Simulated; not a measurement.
# Rb2S8Tb2Si2, PBE: a self-consistent calculation at fixed positions

Program: an electronic-structure code (development build), plane waves with its own PAW datasets. The cell is a known structure type with other elements put in, then strained and with its atoms displaced. It was generated, and needn't be a real material.

## Input

Lengths are in Å, energies in eV and positions fractional. Keys for the starting density, mixing and convergence are left out.

```yaml
crystal:
  lattice:
    - [6.350606, -0.029283, -0.079409]
    - [-0.029601, 6.771359, 0.057045]
    - [-2.646734, 0.08336, 8.085106]
  atoms:
    - { symbol: Rb, position: [0.70363, 0.242332, 0.912857] }
    - { symbol: Rb, position: [0.305307, 0.750761, 0.058232] }
    - { symbol: S, position: [0.944338, 0.004407, 0.286377] }
    - { symbol: S, position: [0.01823, 0.489766, 0.731215] }
    - { symbol: S, position: [0.010837, 0.002532, 0.738334] }
    - { symbol: S, position: [0.01288, 0.47094, 0.280376] }
    - { symbol: Tb, position: [0.766582, 0.278416, 0.439474] }
    - { symbol: Tb, position: [0.249578, 0.761206, 0.547244] }
    - { symbol: Si, position: [0.212664, 0.263463, 0.289688] }
    - { symbol: Si, position: [0.777307, 0.747221, 0.677225] }
    - { symbol: S, position: [0.425695, 0.227552, 0.141393] }
    - { symbol: S, position: [0.56672, 0.726299, 0.843612] }
    - { symbol: S, position: [0.412034, 0.214391, 0.567151] }
    - { symbol: S, position: [0.603229, 0.755177, 0.4461] }
kpoints:
  mp_grid: { grid: [3, 3, 3], shift: [0.5, 0.0, 0.5] }
magnetization:
  spin_polarized: false
scf:
  occupations: { method: fermi_dirac }
  lower_state_search: "off"
hamiltonian:
  pseudopotentials: { kind: paw }
  xc: pbe
basis:
  ecutwfc: 420
```

## Result

- Free energy: -34916.1521 eV per cell, -2494.0109 eV per atom (its zero depends on the PAW datasets)
- Energy extrapolated to zero smearing: -34915.2869 eV per cell
- Valence electrons: 112
- k-points at the start of the run: 14
- Spin: not polarised

Electrons near each atom are the smooth valence density's integral over a sphere (radii in Å: Rb 1.40, S 1.32, Tb 1.40, Si 1.40). The spheres may overlap, only waves up to 11 Å⁻¹ are summed, and the values aren't ionic charges.

| Atom | Electrons |
|---|---|
| Rb 1 | 7.50 |
| Rb 2 | 7.49 |
| S 3 | 5.29 |
| S 4 | 5.32 |
| S 5 | 5.32 |
| S 6 | 5.67 |
| Tb 7 | 16.79 |
| Tb 8 | 16.77 |
| Si 9 | 4.09 |
| Si 10 | 4.12 |
| S 11 | 5.40 |
| S 12 | 5.39 |
| S 13 | 5.32 |
| S 14 | 5.63 |

Long-wave Fourier components of the smooth valence density, as its integral over the cell times exp(-iG·r), in electrons:

| h k l | d, Å | Re | Im |
|---|---|---|---|
| 0 0 1 | 8.050 | -27.8 | 0.70 |
| 0 1 0 | 6.770 | -0.26 | -1.17 |
| 1 0 0 | 6.011 | 0.77 | 0.67 |
| 1 0 -1 | 5.796 | -7.14 | -0.01 |
| 0 1 1 | 5.226 | -12.9 | 0.01 |
| 0 1 -1 | 5.138 | 14.4 | -1.73 |
| 1 -1 0 | 4.502 | -29.4 | 0.94 |
| 1 1 0 | 4.488 | 26.6 | -5.23 |
| 1 -1 -1 | 4.437 | 13.2 | 1.03 |
| 1 1 -1 | 4.370 | -13.4 | 3.49 |
| 1 0 1 | 4.209 | -3.83 | -2.18 |
| 0 0 2 | 4.025 | 14.3 | 3.41 |
| 1 0 -2 | 3.993 | 11.5 | -5.50 |
| 1 1 1 | 3.585 | -11.1 | 4.87 |

This state isn't known to be the ground state.
